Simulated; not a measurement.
# PbFeO3, revPBE0: a self-consistent calculation at fixed positions

Program: an electronic-structure code (development build), plane waves with its own PAW datasets. The cell is a known structure type with other elements put in, at an estimated volume. It was generated, and needn't be a real material.

## Input

Lengths are in Å, energies in eV and positions fractional. Keys for the starting density, mixing and convergence are left out.

```yaml
crystal:
  lattice:
    - [3.73624876, 0.0, 0.0]
    - [0.0, 3.73624876, 0.0]
    - [0.0, 0.0, 4.56792505]
  atoms:
    - { symbol: Pb, position: [0.0, 0.0, 0.0] }
    - { symbol: Fe, position: [0.5, 0.5, 0.5677], spin: 4.0 }
    - { symbol: O, position: [0.5, 0.5, 0.2087] }
    - { symbol: O, position: [0.5, 0.0, 0.6919] }
    - { symbol: O, position: [0.0, 0.5, 0.6919] }
kpoints:
  mp_grid: { grid: [5, 5, 4], shift: [0, 0, 0] }
magnetization:
  spin_polarized: true
scf:
  occupations: { method: fermi_dirac }
hamiltonian:
  pseudopotentials: { kind: paw }
  xc: revpbe0
basis:
  ecutwfc: 420
```

## Result

- Free energy: -18099.2050 eV per cell, -3619.8410 eV per atom (its zero depends on the PAW datasets)
- Energy extrapolated to zero smearing: -18099.2015 eV per cell
- Valence electrons: 48
- k-points at the start of the run: 18
- Spin: collinear
- Total spin moment of the cell: about 4.0 μB

Electrons near each atom are the smooth valence density's integral over a sphere (radii in Å: Pb 1.40, Fe 1.40, O 0.95). The spheres may overlap, only waves up to 11 Å⁻¹ are summed, and the values aren't ionic charges. The spin moments are the program's own, from other spheres that don't overlap.

| Atom | Electrons | Spin moment, μB |
|---|---|---|
| Pb 1 | 11.96 | 0.00 |
| Fe 2 | 16.79 | 3.13 |
| O 3 | 5.72 | 0.13 |
| O 4 | 5.75 | 0.06 |
| O 5 | 5.75 | 0.06 |

Long-wave Fourier components of the smooth valence density, as the integral over the cell of the density times exp(-iG·r), in electrons:

| h k l | d, Å | Re | Im |
|---|---|---|---|
| 0 0 1 | 4.568 | -4.37 | 10.2 |
| 0 1 0 | 3.736 | -8.29 | 0.00 |
| 1 0 0 | 3.736 | -8.29 | 0.00 |
| 0 1 1 | 2.892 | 16.1 | -0.30 |
| 0 1 -1 | 2.892 | 16.1 | 0.30 |
| 1 0 1 | 2.892 | 16.1 | -0.30 |
| 1 0 -1 | 2.892 | 16.1 | 0.30 |
| 1 1 0 | 2.642 | 12.6 | 0.00 |
| 1 -1 0 | 2.642 | 12.6 | 0.00 |
| 1 1 1 | 2.287 | 0.33 | -6.39 |
| 1 1 -1 | 2.287 | 0.33 | 6.39 |
| 1 -1 1 | 2.287 | 0.33 | -6.39 |
| 1 -1 -1 | 2.287 | 0.33 | 6.39 |
| 0 0 2 | 2.284 | 3.01 | -13.7 |

This state isn't known to be the ground state. A hybrid can settle in a wrong state on a partly filled d or f shell, so these values are doubtful.
